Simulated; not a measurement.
# Ag4As6Cl2, r2SCAN: a self-consistent calculation at fixed positions

Program: an electronic-structure code (development build), plane waves with its own PAW datasets. The cell is a known structure type with other elements put in, at an estimated volume, with no exact symmetry. It was generated, and needn't be a real material.

## Input

Lengths are in Å, energies in eV and positions fractional. Keys for the starting density, mixing and convergence are left out.

```yaml
crystal:
  lattice:
    - [3.97705818, 4.53553672, -0.04259582]
    - [3.95887884, -4.51952578, -0.04374503]
    - [1.58051318, 0.00206738, -7.59749388]
  atoms:
    - { symbol: Ag, position: [0.152059, 0.854206, 0.988918] }
    - { symbol: Ag, position: [0.837898, 0.159957, 0.49105] }
    - { symbol: Ag, position: [0.64925, 0.363705, 0.912347] }
    - { symbol: Ag, position: [0.351198, 0.638768, 0.422022] }
    - { symbol: As, position: [0.15473, 0.072338, 0.681778] }
    - { symbol: As, position: [0.083943, 0.164142, 0.190223] }
    - { symbol: As, position: [0.022951, 0.437656, 0.967858] }
    - { symbol: As, position: [0.45006, 0.047254, 0.466238] }
    - { symbol: As, position: [0.40873, 0.321454, 0.235725] }
    - { symbol: As, position: [0.328902, 0.422775, 0.741655] }
    - { symbol: Cl, position: [0.633979, 0.883069, 0.956246] }
    - { symbol: Cl, position: [0.8839, 0.611678, 0.460506] }
kpoints:
  mp_grid: { grid: [3, 3, 3], shift: [0.5, 0.5, 0.0] }
magnetization:
  spin_polarized: false
scf:
  occupations: { method: gaussian, width: 0.0655 }
  lower_state_search: "off"
hamiltonian:
  pseudopotentials: { kind: paw }
  xc: r2scan
basis:
  ecutwfc: 500
```

## Result

- Free energy: -61769.7422 eV per cell, -5147.4785 eV per atom (its zero depends on the PAW datasets)
- Energy extrapolated to zero smearing: -61769.7375 eV per cell
- Valence electrons: 180
- k-points at the start of the run: 14
- Spin: not polarised

Electrons near each atom are the smooth valence density's integral over a sphere (radii in Å: Ag 1.40, As 1.40, Cl 1.28). The spheres may overlap, only waves up to 11 Å⁻¹ are summed, and the values aren't ionic charges.

| Atom | Electrons |
|---|---|
| Ag 1 | 18.03 |
| Ag 2 | 18.12 |
| Ag 3 | 18.13 |
| Ag 4 | 18.05 |
| As 5 | 14.22 |
| As 6 | 14.41 |
| As 7 | 14.37 |
| As 8 | 14.41 |
| As 9 | 14.39 |
| As 10 | 14.18 |
| Cl 11 | 6.15 |
| Cl 12 | 6.17 |

Long-wave Fourier components of the smooth valence density, as its integral over the cell times exp(-iG·r), in electrons:

| h k l | d, Å | Re | Im |
|---|---|---|---|
| 0 0 1 | 7.580 | -0.72 | 0.95 |
| 1 0 0 | 5.900 | 1.05 | -33.3 |
| 0 1 0 | 5.877 | -1.03 | -37.0 |
| 1 0 1 | 5.074 | 14.2 | 3.74 |
| 0 1 1 | 5.060 | -16.2 | -2.93 |
| 1 -1 0 | 4.527 | 2.28 | -1.33 |
| 1 0 -1 | 4.327 | 21.3 | -3.40 |
| 0 1 -1 | 4.317 | -15.8 | 6.04 |
| 1 -1 -1 | 3.888 | -6.47 | -26.7 |
| 1 -1 1 | 3.886 | 11.3 | -27.6 |
| 1 1 0 | 3.876 | 26.7 | -3.24 |
| 1 1 1 | 3.796 | 0.12 | 0.29 |
| 0 0 2 | 3.790 | 34.0 | 22.8 |
| 1 0 2 | 3.455 | -3.13 | 4.18 |

This state isn't known to be the ground state.
